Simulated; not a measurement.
# Co6B, a composed functional: a self-consistent calculation at fixed positions

Program: an electronic-structure code (development build), plane waves with its own PAW datasets. The system is an isolated atom, molecule or cluster in a periodic box.

## Input

Lengths are in Å, energies in eV and positions fractional. Keys for the starting density, mixing and convergence are left out.

```yaml
crystal:
  lattice:
    - [11.764516, 0.0, 0.0]
    - [0.0, 11.764516, 0.0]
    - [0.0, 0.0, 11.764516]
  atoms:
    - { symbol: Co, position: [0.500020898, 0.620643285, 0.375285992], spin: 3 }
    - { symbol: Co, position: [0.604511569, 0.439660259, 0.375285992], spin: 3 }
    - { symbol: Co, position: [0.395530228, 0.439660259, 0.375285992], spin: 3 }
    - { symbol: Co, position: [0.500020898, 0.620643285, 0.624714008], spin: 3 }
    - { symbol: Co, position: [0.604511569, 0.439660259, 0.624714008], spin: 3 }
    - { symbol: Co, position: [0.395530228, 0.439660259, 0.624714008], spin: 3 }
    - { symbol: B, position: [0.5, 0.5, 0.5] }
kpoints:
  mp_grid: { grid: [1, 1, 1], shift: [0.0, 0.0, 0.0] }
magnetization:
  spin_polarized: true
scf:
  occupations: { method: fermi_dirac, width: 0.0142 }
hamiltonian:
  pseudopotentials: { kind: paw }
  xc: { exchange: r2scan, correlation: pbe }
basis:
  ecutwfc: 500
```

## Result

- Free energy: -30924.8564 eV per cell, -4417.8366 eV per atom (its zero depends on the PAW datasets)
- Energy extrapolated to zero smearing: -30924.8564 eV per cell
- Valence electrons: 105
- k-points at the start of the run: 1 (the crystal's symmetry wasn't imposed)
- Spin: collinear
- Total spin moment of the cell: about 13.0 μB

Electrons near each atom are the smooth valence density's integral over a sphere (radii in Å: Co 1.39, B 1.15). The spheres may overlap, only waves up to 11 Å⁻¹ are summed, and the values aren't ionic charges. The spin moments are the program's own, from other spheres that don't overlap.

| Atom | Electrons | Spin moment, μB |
|---|---|---|
| Co 1 | 16.21 | 1.88 |
| Co 2 | 16.21 | 1.88 |
| Co 3 | 16.21 | 1.88 |
| Co 4 | 16.21 | 1.88 |
| Co 5 | 16.21 | 1.88 |
| Co 6 | 16.21 | 1.88 |
| B 7 | 3.12 | -0.11 |

Long-wave Fourier components of the smooth valence density, as its integral over the cell times exp(-iG·r), in electrons:

| h k l | d, Å | Re | Im |
|---|---|---|---|
| 0 0 1 | 11.764 | -73.4 | 0.00 |
| 0 1 0 | 11.764 | -88.7 | -1.69 |
| 1 0 0 | 11.764 | -88.7 | 0.01 |
| 0 1 1 | 8.319 | 62.2 | 1.18 |
| 0 1 -1 | 8.319 | 62.2 | 1.18 |
| 1 0 1 | 8.319 | 62.2 | -0.01 |
| 1 0 -1 | 8.319 | 62.2 | -0.01 |
| 1 1 0 | 8.319 | 74.2 | -3.16 |
| 1 -1 0 | 8.319 | 74.2 | 3.15 |
| 1 1 1 | 6.792 | -52.1 | 2.21 |
| 1 1 -1 | 6.792 | -52.1 | 2.21 |
| 1 -1 1 | 6.792 | -52.1 | -2.20 |
| 1 -1 -1 | 6.792 | -52.1 | -2.20 |
| 0 0 2 | 5.882 | 3.40 | 0.00 |

This state isn't known to be the ground state.
